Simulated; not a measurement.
# NaCs2ReO6, r2SCAN: a self-consistent calculation at fixed positions

Program: an electronic-structure code (development build), plane waves with its own PAW datasets. The cell is a known structure type with other elements put in, at an estimated volume. It was generated, and needn't be a real material.

## Input

Lengths are in Å, energies in eV and positions fractional. Keys for the starting density, mixing and convergence are left out.

```yaml
crystal:
  lattice:
    - [0.0, 4.334917, 4.334917]
    - [4.334917, 0.0, 4.334917]
    - [4.334917, 4.334917, 0.0]
  atoms:
    - { symbol: Na, position: [0.5, 0.5, 0.5] }
    - { symbol: Cs, position: [0.25, 0.25, 0.25] }
    - { symbol: Cs, position: [0.75, 0.75, 0.75] }
    - { symbol: Re, position: [0.0, 0.0, 0.0] }
    - { symbol: O, position: [0.776, 0.224, 0.224] }
    - { symbol: O, position: [0.224, 0.776, 0.224] }
    - { symbol: O, position: [0.224, 0.776, 0.776] }
    - { symbol: O, position: [0.776, 0.224, 0.776] }
    - { symbol: O, position: [0.224, 0.224, 0.776] }
    - { symbol: O, position: [0.776, 0.776, 0.224] }
kpoints:
  mp_grid: { grid: [4, 4, 4], shift: [0.0, 0.0, 0.0] }
magnetization:
  spin_polarized: false
scf:
  occupations: { method: gaussian, width: 0.1869 }
  lower_state_search: "off"
hamiltonian:
  pseudopotentials: { kind: paw }
  xc: r2scan
basis:
  ecutwfc: 500
```

## Result

- Free energy: -27151.7002 eV per cell, -2715.1700 eV per atom (its zero depends on the PAW datasets)
- Energy extrapolated to zero smearing: -27151.5780 eV per cell
- Valence electrons: 78
- k-points at the start of the run: 8
- Spin: not polarised

Electrons near each atom are the smooth valence density's integral over a sphere (radii in Å: Na 1.40, Cs 1.40, Re 1.40, O 0.95). The spheres may overlap, only waves up to 11 Å⁻¹ are summed, and the values aren't ionic charges.

| Atom | Electrons |
|---|---|
| Na 1 | 8.37 |
| Cs 2 | 6.73 |
| Cs 3 | 6.73 |
| Re 4 | 14.34 |
| O 5 | 5.58 |
| O 6 | 5.58 |
| O 7 | 5.58 |
| O 8 | 5.58 |
| O 9 | 5.58 |
| O 10 | 5.58 |

Long-wave Fourier components of the smooth valence density, as its integral over the cell times exp(-iG·r), in electrons:

| h k l | d, Å | Re | Im |
|---|---|---|---|
| 0 0 1 | 5.005 | 8.94 | 0.00 |
| 0 1 0 | 5.005 | 8.94 | 0.00 |
| 1 0 0 | 5.005 | 8.94 | 0.00 |
| 1 1 1 | 5.005 | 8.94 | 0.00 |
| 0 1 1 | 4.335 | 18.9 | 0.00 |
| 1 0 1 | 4.335 | 18.9 | 0.00 |
| 1 1 0 | 4.335 | 18.9 | 0.00 |
| 0 1 -1 | 3.065 | 13.0 | 0.00 |
| 1 0 -1 | 3.065 | 13.0 | 0.00 |
| 1 1 2 | 3.065 | 13.0 | 0.00 |
| 1 2 1 | 3.065 | 13.0 | 0.00 |
| 1 -1 0 | 3.065 | 13.0 | 0.00 |
| 2 1 1 | 3.065 | 13.0 | 0.00 |
| 1 1 -1 | 2.614 | -0.68 | 0.00 |

This state isn't known to be the ground state.
